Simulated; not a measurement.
# Ho2B4N4, r2SCAN: a self-consistent calculation at fixed positions

Program: an electronic-structure code (development build), plane waves with its own PAW datasets. The cell is a known structure type with other elements put in, at an estimated volume. It was generated, and needn't be a real material.

## Input

Lengths are in Å, energies in eV and positions fractional. Keys for the starting density, mixing and convergence are left out.

```yaml
crystal:
  lattice:
    - [5.458219, 0.0, 0.0]
    - [0.0, 5.458219, 0.0]
    - [0.0, 0.0, 3.613436]
  atoms:
    - { symbol: Ho, position: [0.0, 0.0, 0.0] }
    - { symbol: Ho, position: [0.5, 0.5, 0.0] }
    - { symbol: B, position: [0.3626, 0.8626, 0.5] }
    - { symbol: B, position: [0.1374, 0.3626, 0.5] }
    - { symbol: B, position: [0.6374, 0.1374, 0.5] }
    - { symbol: B, position: [0.8626, 0.6374, 0.5] }
    - { symbol: "N", position: [0.162, 0.662, 0.5] }
    - { symbol: "N", position: [0.338, 0.162, 0.5] }
    - { symbol: "N", position: [0.838, 0.338, 0.5] }
    - { symbol: "N", position: [0.662, 0.838, 0.5] }
kpoints:
  mp_grid: { grid: [4, 4, 5], shift: [0.5, 0.5, 0.5] }
magnetization:
  spin_polarized: false
scf:
  occupations: { method: fermi_dirac }
  lower_state_search: standard
hamiltonian:
  pseudopotentials: { kind: paw }
  xc: r2scan
basis:
  ecutwfc: 500
```

## Result

- Free energy: -24825.7955 eV per cell, -2482.5796 eV per atom (its zero depends on the PAW datasets)
- Energy extrapolated to zero smearing: -24825.4535 eV per cell
- Valence electrons: 74
- k-points at the start of the run: 40 (the crystal's symmetry wasn't imposed)
- Spin: not polarised

Electrons near each atom are the smooth valence density's integral over a sphere (radii in Å: Ho 1.40, B 1.15, N 1.02). The spheres may overlap, only waves up to 11 Å⁻¹ are summed, and the values aren't ionic charges.

| Atom | Electrons |
|---|---|
| Ho 1 | 19.12 |
| Ho 2 | 19.12 |
| B 3 | 3.54 |
| B 4 | 3.54 |
| B 5 | 3.54 |
| B 6 | 3.54 |
| N 7 | 5.14 |
| N 8 | 5.14 |
| N 9 | 5.14 |
| N 10 | 5.14 |

Long-wave Fourier components of the smooth valence density, as its integral over the cell times exp(-iG·r), in electrons:

| h k l | d, Å | Re | Im |
|---|---|---|---|
| 1 1 0 | 3.860 | 24.1 | 0.00 |
| 1 -1 0 | 3.860 | 24.1 | 0.00 |
| 0 0 1 | 3.613 | 9.16 | 0.00 |
| 0 2 0 | 2.729 | 19.1 | 0.00 |
| 2 0 0 | 2.729 | 19.1 | 0.00 |
| 1 1 1 | 2.638 | 29.7 | 0.00 |
| 1 1 -1 | 2.638 | 29.8 | 0.00 |
| 1 -1 1 | 2.638 | 29.8 | 0.00 |
| 1 -1 -1 | 2.638 | 29.8 | 0.00 |
| 1 2 0 | 2.441 | -5.77 | 0.00 |
| 1 -2 0 | 2.441 | 5.76 | 0.00 |
| 2 1 0 | 2.441 | 5.77 | 0.00 |
| 2 -1 0 | 2.441 | -5.76 | 0.00 |
| 0 2 1 | 2.178 | 25.5 | 0.00 |

This state isn't known to be the ground state.
